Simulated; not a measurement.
# Li8F7, PBE: a self-consistent calculation at fixed positions

Program: an electronic-structure code (development build), plane waves with its own PAW datasets. The cell is a crystal's, with a point defect. It was generated, and needn't be a real material.

## Input

Lengths are in Å, energies in eV and positions fractional. Keys for the starting density, mixing and convergence are left out.

```yaml
crystal:
  lattice:
    - [0.0, 4.05375699, 4.05375699]
    - [4.05375699, 0.0, 4.05375699]
    - [4.05375699, 4.05375699, 0.0]
  atoms:
    - { symbol: Li, position: [0.0, 0.0, 0.0] }
    - { symbol: Li, position: [0.016874977, 0.016874977, 0.483125023], spin: 0.1667 }
    - { symbol: Li, position: [0.016874977, 0.483125023, 0.016874977], spin: 0.1667 }
    - { symbol: Li, position: [0.016874977, 0.483125023, 0.483125023], spin: 0.1667 }
    - { symbol: Li, position: [0.483125023, 0.016874977, 0.016874977], spin: 0.1667 }
    - { symbol: Li, position: [0.483125023, 0.016874977, 0.483125023], spin: 0.1667 }
    - { symbol: Li, position: [0.483125023, 0.483125023, 0.016874977], spin: 0.1667 }
    - { symbol: Li, position: [0.5, 0.5, 0.5] }
    - { symbol: F, position: [0.25, 0.25, 0.25] }
    - { symbol: F, position: [0.25, 0.25, 0.75] }
    - { symbol: F, position: [0.25, 0.75, 0.25] }
    - { symbol: F, position: [0.25, 0.75, 0.75] }
    - { symbol: F, position: [0.75, 0.25, 0.25] }
    - { symbol: F, position: [0.75, 0.25, 0.75] }
    - { symbol: F, position: [0.75, 0.75, 0.25] }
kpoints:
  mp_grid: { grid: [4, 4, 4], shift: [0.0, 0.0, 0.0] }
magnetization:
  spin_polarized: true
scf:
  occupations: { method: fermi_dirac, width: 0.0544 }
hamiltonian:
  pseudopotentials: { kind: paw }
  xc: pbe
basis:
  ecutwfc: 420
```

## Result

- Free energy: -7316.5024 eV per cell, -487.7668 eV per atom (its zero depends on the PAW datasets)
- Energy extrapolated to zero smearing: -7316.5012 eV per cell
- Valence electrons: 73
- k-points at the start of the run: 8
- Spin: collinear
- Total spin moment of the cell: about 1.0 μB

Electrons near each atom are the smooth valence density's integral over a sphere (radii in Å: Li 1.40, F 0.96). The spheres may overlap, only waves up to 11 Å⁻¹ are summed, and the values aren't ionic charges. The spin moments are the program's own, from other spheres that don't overlap.

| Atom | Electrons | Spin moment, μB |
|---|---|---|
| Li 1 | 3.54 | 0.00 |
| Li 2 | 3.56 | 0.01 |
| Li 3 | 3.56 | 0.01 |
| Li 4 | 3.56 | 0.01 |
| Li 5 | 3.56 | 0.01 |
| Li 6 | 3.56 | 0.01 |
| Li 7 | 3.56 | 0.01 |
| Li 8 | 3.54 | 0.00 |
| F 9 | 6.80 | 0.00 |
| F 10 | 6.75 | 0.02 |
| F 11 | 6.75 | 0.02 |
| F 12 | 6.75 | 0.02 |
| F 13 | 6.75 | 0.02 |
| F 14 | 6.75 | 0.02 |
| F 15 | 6.75 | 0.02 |

Long-wave Fourier components of the smooth valence density, as its integral over the cell times exp(-iG·r), in electrons:

| h k l | d, Å | Re | Im |
|---|---|---|---|
| 0 0 1 | 4.681 | 0.00 | -7.63 |
| 0 1 0 | 4.681 | 0.00 | -7.63 |
| 1 0 0 | 4.681 | 0.00 | -7.63 |
| 1 1 1 | 4.681 | 0.00 | 7.63 |
| 0 1 1 | 4.054 | 6.00 | 0.00 |
| 1 0 1 | 4.054 | 6.00 | 0.00 |
| 1 1 0 | 4.054 | 6.00 | 0.00 |
| 0 1 -1 | 2.866 | -5.12 | 0.00 |
| 1 0 -1 | 2.866 | -5.12 | 0.00 |
| 1 1 2 | 2.866 | -5.12 | 0.00 |
| 1 2 1 | 2.866 | -5.12 | 0.00 |
| 1 -1 0 | 2.866 | -5.12 | 0.00 |
| 2 1 1 | 2.866 | -5.12 | 0.00 |
| 0 1 2 | 2.445 | 0.00 | 4.46 |

This state isn't known to be the ground state.
